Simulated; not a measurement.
# Pb4Br2F2Cl2, RPBE with spin-orbit coupling: a self-consistent calculation at fixed positions

Program: an electronic-structure code (development build), plane waves with its own PAW datasets. The cell is a known structure type with other elements put in, then strained and with its atoms displaced. It was generated, and needn't be a real material.

## Input

Lengths are in Å, energies in eV and positions fractional. Keys for the starting density, mixing and convergence are left out.

```yaml
crystal:
  lattice:
    - [-6.290496, 0.005884, -0.039369]
    - [0.005884, -6.368958, 0.003593]
    - [0.040211, 3.180541, 6.945222]
  atoms:
    - { symbol: Pb, position: [0.78932, 0.900605, 0.30011] }
    - { symbol: Pb, position: [0.222744, 0.385564, 0.28669] }
    - { symbol: Pb, position: [0.77684, 0.612415, 0.716705] }
    - { symbol: Pb, position: [0.213259, 0.094321, 0.705267] }
    - { symbol: Br, position: [0.998044, 0.24054, 0.493825] }
    - { symbol: Br, position: [0.994475, 0.743968, 0.493285] }
    - { symbol: F, position: [0.497269, 0.245472, 0.494896] }
    - { symbol: F, position: [0.500031, 0.74015, 0.499431] }
    - { symbol: Cl, position: [0.782539, 0.244464, 0.00812] }
    - { symbol: Cl, position: [0.21737, 0.745273, 0.000651] }
kpoints:
  mp_grid: { grid: [3, 3, 3], shift: [0.0, 0.5, 0.0] }
magnetization:
  noncollinear: true
  spin_orbit: true
scf:
  occupations: { method: fermi_dirac }
hamiltonian:
  pseudopotentials: { kind: paw_fr }
  xc: rpbe
basis:
  ecutwfc: 420
```

## Result

- Free energy: -57206.6383 eV per cell, -5720.6638 eV per atom (its zero depends on the PAW datasets)
- Energy extrapolated to zero smearing: -57206.5792 eV per cell
- Valence electrons: 98
- k-points at the start of the run: 14
- Spin: spinor wavefunctions, with every site's spin moment under 0.01 μB

Electrons near each atom are the smooth valence density's integral over a sphere (radii in Å: Pb 1.40, Br 1.40, F 0.96, Cl 1.28). The spheres may overlap, only waves up to 11 Å⁻¹ are summed, and the values aren't ionic charges.

| Atom | Electrons |
|---|---|
| Pb 1 | 12.12 |
| Pb 2 | 11.98 |
| Pb 3 | 11.96 |
| Pb 4 | 12.02 |
| Br 5 | 6.52 |
| Br 6 | 6.52 |
| F 7 | 6.63 |
| F 8 | 6.63 |
| Cl 9 | 6.14 |
| Cl 10 | 6.14 |

Long-wave Fourier components of the smooth valence density, as its integral over the cell times exp(-iG·r), in electrons:

| h k l | d, Å | Re | Im |
|---|---|---|---|
| 0 0 1 | 6.947 | -25.0 | -0.91 |
| 1 0 0 | 6.290 | 9.71 | 0.12 |
| 0 1 0 | 5.792 | 1.39 | 0.19 |
| 0 1 -1 | 5.787 | 0.94 | -0.24 |
| 1 0 -1 | 4.692 | 3.79 | 0.14 |
| 1 0 1 | 4.634 | 3.02 | -0.57 |
| 1 -1 0 | 4.276 | 15.5 | -0.10 |
| 1 1 -1 | 4.266 | -14.6 | 0.04 |
| 1 -1 1 | 4.251 | 11.7 | 0.04 |
| 1 1 0 | 4.246 | -12.2 | 0.16 |
| 0 1 1 | 3.748 | -3.24 | 0.02 |
| 0 1 -2 | 3.744 | 0.88 | -0.10 |
| 0 0 2 | 3.473 | -1.98 | 1.32 |
| 1 -1 -1 | 3.235 | -36.9 | 0.09 |

This state isn't known to be the ground state.
